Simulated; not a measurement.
# O4Br2Cd2Bi2, PBE: a self-consistent calculation at fixed positions

Program: an electronic-structure code (development build), plane waves with its own PAW datasets. The cell is a known structure type with other elements put in, at an estimated volume. It was generated, and needn't be a real material.

## Input

Lengths are in Å, energies in eV and positions fractional. Keys for the starting density, mixing and convergence are left out.

```yaml
crystal:
  lattice:
    - [7.808274, 0.0, 0.0]
    - [0.0, 4.259985, 0.0]
    - [-1.246249, 0.0, 6.109652]
  atoms:
    - { symbol: O, position: [0.864, 0.25, 0.513] }
    - { symbol: O, position: [0.136, 0.75, 0.487] }
    - { symbol: O, position: [0.4, 0.25, 0.555] }
    - { symbol: O, position: [0.6, 0.75, 0.445] }
    - { symbol: Br, position: [0.8182, 0.75, 0.036] }
    - { symbol: Br, position: [0.1818, 0.25, 0.964] }
    - { symbol: Cd, position: [0.9092, 0.75, 0.6637] }
    - { symbol: Cd, position: [0.0908, 0.25, 0.3363] }
    - { symbol: Bi, position: [0.5954, 0.25, 0.3101] }
    - { symbol: Bi, position: [0.4046, 0.75, 0.6899] }
kpoints:
  mp_grid: { grid: [3, 4, 3], shift: [0.5, 0.0, 0.0] }
magnetization:
  spin_polarized: false
scf:
  occupations: { method: cold, width: 0.2115 }
  lower_state_search: "off"
hamiltonian:
  pseudopotentials: { kind: paw }
  xc: pbe
basis:
  ecutwfc: 420
```

## Result

- Free energy: -49139.0283 eV per cell, -4913.9028 eV per atom (its zero depends on the PAW datasets)
- Energy extrapolated to zero smearing: -49139.0283 eV per cell
- Valence electrons: 108
- k-points at the start of the run: 15
- Spin: not polarised

Electrons near each atom are the smooth valence density's integral over a sphere (radii in Å: O 0.95, Br 1.40, Cd 1.40, Bi 1.40). The spheres may overlap, only waves up to 11 Å⁻¹ are summed, and the values aren't ionic charges.

| Atom | Electrons |
|---|---|
| O 1 | 5.59 |
| O 2 | 5.59 |
| O 3 | 5.61 |
| O 4 | 5.61 |
| Br 5 | 6.11 |
| Br 6 | 6.11 |
| Cd 7 | 18.65 |
| Cd 8 | 18.65 |
| Bi 9 | 12.66 |
| Bi 10 | 12.66 |

Long-wave Fourier components of the smooth valence density, as the integral over the cell of the density times exp(-iG·r), in electrons:

| h k l | d, Å | Re | Im |
|---|---|---|---|
| 1 0 0 | 7.651 | 12.8 | 0.00 |
| 0 0 1 | 6.110 | -38.4 | 0.00 |
| 1 0 -1 | 5.321 | -2.35 | 0.00 |
| 1 0 1 | 4.367 | -3.42 | 0.00 |
| 2 0 0 | 3.825 | 16.2 | 0.00 |
| 1 1 0 | 3.722 | -11.2 | 0.00 |
| 1 -1 0 | 3.722 | 11.2 | 0.00 |
| 2 0 -1 | 3.580 | 26.6 | 0.00 |
| 0 1 1 | 3.494 | -36.2 | 0.00 |
| 0 1 -1 | 3.494 | 36.2 | 0.00 |
| 1 1 -1 | 3.325 | 5.26 | 0.00 |
| 1 -1 -1 | 3.325 | -5.26 | 0.00 |
| 1 0 -2 | 3.055 | -5.51 | 0.00 |
| 0 0 2 | 3.055 | -3.10 | 0.00 |

This state isn't known to be the ground state.
